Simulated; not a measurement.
# Ga4Ti2Er, PBE: a self-consistent calculation at fixed positions

Program: an electronic-structure code (development build), plane waves with its own PAW datasets. The cell is a slab in vacuum. It was generated, and needn't be a real material.

## Input

Lengths are in Å, energies in eV and positions fractional. Keys for the starting density, mixing and convergence are left out.

```yaml
crystal:
  lattice:
    - [5.476795, 0.0, 0.0]
    - [-1.150013, -8.533983, 0.0]
    - [0.0, 0.0, 11.207737]
  atoms:
    - { symbol: Ga, position: [0.140548, 0.585424, 0.073493] }
    - { symbol: Ga, position: [0.338382, 0.385898, 0.208194] }
    - { symbol: Ga, position: [0.461421, 0.890228, 0.140899] }
    - { symbol: Ga, position: [0.253024, 0.098067, 0.051075] }
    - { symbol: Ti, position: [0.974112, 0.856016, 0.202738] }
    - { symbol: Ti, position: [0.616616, 0.580538, 0.061904] }
    - { symbol: Er, position: [0.791492, 0.237416, 0.130733] }
kpoints:
  mp_grid: { grid: [4, 2, 1], shift: [0.0, 0.0, 0.0] }
magnetization:
  spin_polarized: false
scf:
  occupations: { method: fermi_dirac }
  lower_state_search: "off"
hamiltonian:
  pseudopotentials: { kind: paw }
  xc: pbe
basis:
  ecutwfc: 420
```

## Result

- Free energy: -32211.9962 eV per cell, -4601.7137 eV per atom (its zero depends on the PAW datasets)
- Energy extrapolated to zero smearing: -32211.5620 eV per cell
- Valence electrons: 98
- k-points at the start of the run: 6
- Spin: not polarised

Electrons near each atom are the smooth valence density's integral over a sphere (radii in Å: Ga 1.40, Ti 1.40, Er 1.40). The spheres may overlap, only waves up to 11 Å⁻¹ are summed, and the values aren't ionic charges.

| Atom | Electrons |
|---|---|
| Ga 1 | 11.95 |
| Ga 2 | 11.86 |
| Ga 3 | 11.94 |
| Ga 4 | 11.86 |
| Ti 5 | 10.47 |
| Ti 6 | 10.59 |
| Er 7 | 19.93 |

Long-wave Fourier components of the smooth valence density, as its integral over the cell times exp(-iG·r), in electrons:

| h k l | d, Å | Re | Im |
|---|---|---|---|
| 0 0 1 | 11.208 | 62.9 | -62.3 |
| 0 1 0 | 8.534 | -1.57 | -7.48 |
| 0 1 1 | 6.790 | -7.62 | -5.16 |
| 0 1 -1 | 6.790 | 3.73 | -3.76 |
| 0 0 2 | 5.604 | 1.36 | -65.2 |
| 1 0 0 | 5.428 | -2.90 | -6.43 |
| 1 0 1 | 4.885 | -4.36 | -2.67 |
| 1 0 -1 | 4.885 | -1.00 | -5.37 |
| 1 -1 0 | 4.885 | -4.45 | 0.17 |
| 0 1 2 | 4.684 | -10.2 | 0.73 |
| 0 1 -2 | 4.684 | 2.69 | 2.43 |
| 1 -1 1 | 4.478 | -4.75 | 1.21 |
| 1 -1 -1 | 4.478 | -10.9 | -3.58 |
| 1 1 0 | 4.326 | 8.23 | 0.14 |

This state isn't known to be the ground state.
